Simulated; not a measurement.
# HSnRuCa, a composed functional: a self-consistent calculation at fixed positions

Program: an electronic-structure code (development build), plane waves with its own PAW datasets. The cell is a known structure type with other elements put in, then strained and with its atoms displaced. It was generated, and needn't be a real material.

## Input

Lengths are in Å, energies in eV and positions fractional. Keys for the starting density, mixing and convergence are left out.

```yaml
crystal:
  lattice:
    - [2.160576, 3.790343, -0.112344]
    - [-2.222344, 3.826005, -0.129704]
    - [0.019668, -0.158316, 4.847646]
  atoms:
    - { symbol: H, position: [0.66205, 0.670822, 0.9534] }
    - { symbol: Sn, position: [0.339239, 0.334432, 0.444641] }
    - { symbol: Ru, position: [0.665543, 0.657714, 0.617257], spin: 2.0 }
    - { symbol: Ca, position: [0.004914, 0.999928, 0.001689] }
kpoints:
  mp_grid: { grid: [3, 3, 2], shift: [0, 0, 0] }
magnetization:
  spin_polarized: true
scf:
  occupations: { method: methfessel_paxton, width: 0.013 }
hamiltonian:
  pseudopotentials: { kind: paw }
  xc:
    exchange: pbe
    correlation: pbe
    exx: { coeff: 0.211, omega: 0.247 }
basis:
  ecutwfc: 420
```

## Result

The hybrid ran on the mesh above. Its free energy and density were then corrected to a 5×5×4 mesh, by adding the change that a PBE run showed between the two meshes.

- Free energy: -13741.8356 eV per cell, -3435.4589 eV per atom (its zero depends on the PAW datasets)
- Valence electrons: 41
- k-points at the start of the run: 10
- Spin: collinear
- Total spin moment of the cell: about 0.0 μB

Electrons near each atom are the smooth valence density's integral over a sphere (radii in Å: H 0.66, Sn 1.40, Ru 1.40, Ca 1.40). The spheres may overlap, only waves up to 11 Å⁻¹ are summed, and the values aren't ionic charges. The spin moments are the program's own, from other spheres that don't overlap.

| Atom | Electrons | Spin moment, μB |
|---|---|---|
| H 1 | 0.70 | -0.01 |
| Sn 2 | 12.36 | -0.02 |
| Ru 3 | 15.25 | 0.17 |
| Ca 4 | 8.35 | 0.01 |

Long-wave Fourier components of the smooth valence density, as its integral over the cell times exp(-iG·r), in electrons:

| h k l | d, Å | Re | Im |
|---|---|---|---|
| 0 0 1 | 4.840 | -11.7 | 5.29 |
| 0 1 0 | 3.823 | -5.08 | 2.03 |
| 1 1 0 | 3.802 | -3.42 | -2.69 |
| 1 0 0 | 3.771 | -4.84 | 2.24 |
| 1 1 -1 | 3.088 | 3.47 | 0.67 |
| 0 1 -1 | 3.058 | 21.4 | 3.62 |
| 1 0 -1 | 3.013 | 21.1 | 2.73 |
| 0 1 1 | 2.945 | 4.89 | -1.09 |
| 1 0 1 | 2.938 | 4.63 | -1.24 |
| 1 1 1 | 2.901 | 19.8 | -2.83 |
| 0 0 2 | 2.420 | 10.8 | -3.10 |
| 1 2 0 | 2.209 | 17.2 | 0.36 |
| 1 -1 0 | 2.191 | 17.0 | -0.60 |
| 2 1 0 | 2.179 | 16.8 | -0.24 |

This state isn't known to be the ground state.
